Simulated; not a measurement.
# Y2, PBE: a self-consistent calculation at fixed positions

Program: an electronic-structure code (development build), plane waves with its own PAW datasets. The cell is a known structure type with other elements put in, then strained and with its atoms displaced. It was generated, and needn't be a real material.

## Input

Lengths are in Å, energies in eV and positions fractional. Keys for the starting density, mixing and convergence are left out.

```yaml
crystal:
  lattice:
    - [3.531783, 0.036323, -0.036697]
    - [-1.734435, 3.075704, -0.016914]
    - [-0.058362, -0.064757, 5.802596]
  atoms:
    - { symbol: "Y", position: [0.348382, 0.648506, 0.261141] }
    - { symbol: "Y", position: [0.653311, 0.306499, 0.764456] }
kpoints:
  mp_grid: { grid: [6, 6, 3], shift: [0.5, 0.5, 0.0] }
magnetization:
  spin_polarized: false
scf:
  occupations: { method: fermi_dirac }
  lower_state_search: "off"
hamiltonian:
  pseudopotentials: { kind: paw }
  xc: pbe
basis:
  ecutwfc: 420
```

## Result

- Free energy: -7697.3534 eV per cell, -3848.6767 eV per atom (its zero depends on the PAW datasets)
- Energy extrapolated to zero smearing: -7697.2884 eV per cell
- Valence electrons: 22
- k-points at the start of the run: 54
- Spin: not polarised

Electrons near each atom are the smooth valence density's integral over a sphere (radii in Å: Y 1.40). The spheres may overlap, only waves up to 11 Å⁻¹ are summed, and the values aren't ionic charges.

| Atom | Electrons |
|---|---|
| Y 1 | 8.88 |
| Y 2 | 8.88 |

Long-wave Fourier components of the smooth valence density, as its integral over the cell times exp(-iG·r), in electrons:

| h k l | d, Å | Re | Im |
|---|---|---|---|
| 0 0 1 | 5.801 | 0.18 | -0.01 |
| 1 0 0 | 3.093 | -6.16 | 0.03 |
| 0 1 0 | 3.093 | -5.06 | -0.72 |
| 1 -1 0 | 3.040 | -4.65 | 0.69 |
| 0 0 2 | 2.900 | -9.83 | 1.59 |
| 1 0 -1 | 2.763 | 7.60 | 0.57 |
| 0 1 -1 | 2.755 | -8.08 | -1.82 |
| 0 1 1 | 2.704 | 8.00 | 0.49 |
| 1 -1 -1 | 2.700 | -8.22 | 0.55 |
| 1 0 1 | 2.697 | -7.50 | 0.65 |
| 1 -1 1 | 2.686 | 7.89 | -1.82 |
| 1 0 -2 | 2.147 | 3.93 | 0.62 |
| 0 1 -2 | 2.139 | 2.94 | 0.92 |
| 1 -1 -2 | 2.105 | 2.79 | 0.04 |

This state isn't known to be the ground state.
